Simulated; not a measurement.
# Sn2Zr6, a composed functional: a self-consistent calculation at fixed positions

Program: an electronic-structure code (development build), plane waves with its own PAW datasets. The cell matches entry 1528001 of the Crystallography Open Database, at 0.978 times its volume per atom.

## Input

Lengths are in Å, energies in eV and positions fractional. Keys for the starting density, mixing and convergence are left out.

```yaml
crystal:
  lattice:
    - [5.587363, 0.0, 0.0]
    - [0.0, 5.587363, 0.0]
    - [0.0, 0.0, 5.587363]
  atoms:
    - { symbol: Sn, position: [0.0, 0.0, 0.0] }
    - { symbol: Sn, position: [0.5, 0.5, 0.5] }
    - { symbol: Zr, position: [0.25, 0.0, 0.5] }
    - { symbol: Zr, position: [0.5, 0.75, 0.0] }
    - { symbol: Zr, position: [0.75, 0.0, 0.5] }
    - { symbol: Zr, position: [0.5, 0.25, 0.0] }
    - { symbol: Zr, position: [0.0, 0.5, 0.75] }
    - { symbol: Zr, position: [0.0, 0.5, 0.25] }
kpoints:
  mp_grid: { grid: [3, 3, 3], shift: [0.5, 0.5, 0.5] }
magnetization:
  spin_polarized: false
scf:
  occupations: { method: fermi_dirac, width: 0.0131 }
  lower_state_search: "off"
hamiltonian:
  pseudopotentials: { kind: paw }
  xc: { exchange: r2scan, correlation: pbe }
basis:
  ecutwfc: 500
```

## Result

- Free energy: -37246.6435 eV per cell, -4655.8304 eV per atom (its zero depends on the PAW datasets)
- Energy extrapolated to zero smearing: -37246.6369 eV per cell
- Valence electrons: 100
- k-points at the start of the run: 4
- Spin: not polarised

Electrons near each atom are the smooth valence density's integral over a sphere (radii in Å: Sn 1.40, Zr 1.40). The spheres may overlap, only waves up to 11 Å⁻¹ are summed, and the values aren't ionic charges.

| Atom | Electrons |
|---|---|
| Sn 1 | 12.47 |
| Sn 2 | 12.47 |
| Zr 3 | 10.11 |
| Zr 4 | 10.11 |
| Zr 5 | 10.11 |
| Zr 6 | 10.11 |
| Zr 7 | 10.11 |
| Zr 8 | 10.11 |

Long-wave Fourier components of the smooth valence density, as its integral over the cell times exp(-iG·r), in electrons:

| h k l | d, Å | Re | Im |
|---|---|---|---|
| 0 1 1 | 3.951 | 4.46 | 0.00 |
| 0 1 -1 | 3.951 | 4.46 | 0.00 |
| 1 0 1 | 3.951 | 4.46 | 0.00 |
| 1 0 -1 | 3.951 | 4.46 | 0.00 |
| 1 1 0 | 3.951 | 4.46 | 0.00 |
| 1 -1 0 | 3.951 | 4.46 | 0.00 |
| 0 0 2 | 2.794 | 26.3 | 0.00 |
| 0 2 0 | 2.794 | 26.3 | 0.00 |
| 2 0 0 | 2.794 | 26.3 | 0.00 |
| 0 1 2 | 2.499 | 18.3 | 0.00 |
| 0 1 -2 | 2.499 | 18.3 | 0.00 |
| 0 2 1 | 2.499 | -18.3 | 0.00 |
| 0 2 -1 | 2.499 | -18.3 | 0.00 |
| 1 0 2 | 2.499 | -18.3 | 0.00 |

This state isn't known to be the ground state.
